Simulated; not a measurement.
# CoGa, PBE: a self-consistent calculation at fixed positions

Program: an electronic-structure code (development build), plane waves with its own PAW datasets. The cell matches entry 1540151 of the Crystallography Open Database, at 0.986 times its volume per atom.

## Input

Lengths are in Å, energies in eV and positions fractional. Keys for the starting density, mixing and convergence are left out.

```yaml
crystal:
  lattice:
    - [2.864246, 0.0, 0.0]
    - [0.0, 2.864246, 0.0]
    - [0.0, 0.0, 2.864246]
  atoms:
    - { symbol: Co, position: [0.0, 0.0, 0.0] }
    - { symbol: Ga, position: [0.5, 0.5, 0.5] }
kpoints:
  mp_grid: { grid: [6, 6, 6], shift: [0.0, 0.0, 0.0] }
magnetization:
  spin_polarized: false
scf:
  occupations: { method: fermi_dirac }
  lower_state_search: "off"
hamiltonian:
  pseudopotentials: { kind: paw }
  xc: pbe
basis:
  ecutwfc: 420
```

## Result

- Free energy: -8909.7057 eV per cell, -4454.8528 eV per atom (its zero depends on the PAW datasets)
- Energy extrapolated to zero smearing: -8909.6872 eV per cell
- Valence electrons: 30
- k-points at the start of the run: 20
- Spin: not polarised

Electrons near each atom are the smooth valence density's integral over a sphere (radii in Å: Co 1.39, Ga 1.40). The spheres may overlap, only waves up to 11 Å⁻¹ are summed, and the values aren't ionic charges.

| Atom | Electrons |
|---|---|
| Co 1 | 16.91 |
| Ga 2 | 12.43 |

Long-wave Fourier components of the smooth valence density, as its integral over the cell times exp(-iG·r), in electrons:

| h k l | d, Å | Re | Im |
|---|---|---|---|
| 0 0 1 | 2.864 | 3.49 | 0.00 |
| 0 1 0 | 2.864 | 3.49 | 0.00 |
| 1 0 0 | 2.864 | 3.49 | 0.00 |
| 0 1 1 | 2.025 | 16.6 | 0.00 |
| 0 1 -1 | 2.025 | 16.6 | 0.00 |
| 1 0 1 | 2.025 | 16.6 | 0.00 |
| 1 0 -1 | 2.025 | 16.6 | 0.00 |
| 1 1 0 | 2.025 | 16.6 | 0.00 |
| 1 -1 0 | 2.025 | 16.6 | 0.00 |
| 1 1 1 | 1.654 | 2.07 | 0.00 |
| 1 1 -1 | 1.654 | 2.07 | 0.00 |
| 1 -1 1 | 1.654 | 2.07 | 0.00 |
| 1 -1 -1 | 1.654 | 2.07 | 0.00 |
| 0 0 2 | 1.432 | 11.8 | 0.00 |

This state isn't known to be the ground state.
